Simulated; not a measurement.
# Si4Cu3Tb3, PBE: a self-consistent calculation at fixed positions

Program: an electronic-structure code (development build), plane waves with its own PAW datasets. The cell is a crystal's, with a point defect. It was generated, and needn't be a real material.

## Input

Lengths are in Å, energies in eV and positions fractional. Keys for the starting density, mixing and convergence are left out.

```yaml
crystal:
  lattice:
    - [0.013053, 0.000769, 4.199521]
    - [0.021138, -6.676613, -0.001217]
    - [6.96858, 3.315761, -2.077486]
  atoms:
    - { symbol: Si, position: [0.233996, 0.711127, 0.435543] }
    - { symbol: Si, position: [0.783939, 0.296416, 0.585523] }
    - { symbol: Cu, position: [0.344742, 0.13077, 0.642877] }
    - { symbol: Cu, position: [0.652423, 0.854886, 0.333318] }
    - { symbol: Cu, position: [0.641128, 0.464449, 0.347634] }
    - { symbol: Si, position: [0.50563, 0.848651, 0.998459] }
    - { symbol: Si, position: [0.462549, 0.155536, 0.990605] }
    - { symbol: Tb, position: [0.132918, 0.127895, 0.253524] }
    - { symbol: Tb, position: [0.908497, 0.889267, 0.774614] }
    - { symbol: Tb, position: [0.006102, 0.52364, 0.018788] }
kpoints:
  mp_grid: { grid: [5, 3, 3], shift: [0.0, 0.5, 0.0] }
magnetization:
  spin_polarized: false
scf:
  occupations: { method: fermi_dirac }
  lower_state_search: "off"
hamiltonian:
  pseudopotentials: { kind: paw }
  xc: pbe
basis:
  ecutwfc: 420
```

## Result

- Free energy: -52238.1632 eV per cell, -5223.8163 eV per atom (its zero depends on the PAW datasets)
- Energy extrapolated to zero smearing: -52236.9486 eV per cell
- Valence electrons: 130
- k-points at the start of the run: 23
- Spin: not polarised

Electrons near each atom are the smooth valence density's integral over a sphere (radii in Å: Si 1.40, Cu 1.40, Tb 1.40). The spheres may overlap, only waves up to 11 Å⁻¹ are summed, and the values aren't ionic charges.

| Atom | Electrons |
|---|---|
| Si 1 | 3.28 |
| Si 2 | 3.19 |
| Cu 3 | 18.56 |
| Cu 4 | 18.56 |
| Cu 5 | 18.59 |
| Si 6 | 3.72 |
| Si 7 | 3.75 |
| Tb 8 | 16.93 |
| Tb 9 | 16.98 |
| Tb 10 | 16.83 |

Long-wave Fourier components of the smooth valence density, as its integral over the cell times exp(-iG·r), in electrons:

| h k l | d, Å | Re | Im |
|---|---|---|---|
| 0 0 1 | 6.986 | -10.7 | -17.8 |
| 0 1 0 | 6.039 | 15.3 | -1.76 |
| 0 1 -1 | 6.009 | -12.3 | -9.61 |
| 1 0 0 | 4.029 | 3.10 | 8.55 |
| 1 0 -1 | 4.015 | 14.7 | -14.8 |
| 0 1 1 | 3.831 | -10.9 | 21.7 |
| 0 1 -2 | 3.808 | -9.42 | 11.0 |
| 1 -1 0 | 3.555 | 23.3 | -17.7 |
| 1 1 -1 | 3.554 | 23.1 | 13.5 |
| 0 0 2 | 3.493 | -24.1 | 14.4 |
| 0 2 -1 | 3.338 | 3.92 | 4.45 |
| 1 1 0 | 3.179 | -26.5 | -9.38 |
| 1 -1 1 | 3.171 | -3.60 | 2.28 |
| 1 -1 -1 | 3.166 | -31.2 | 13.4 |

This state isn't known to be the ground state.
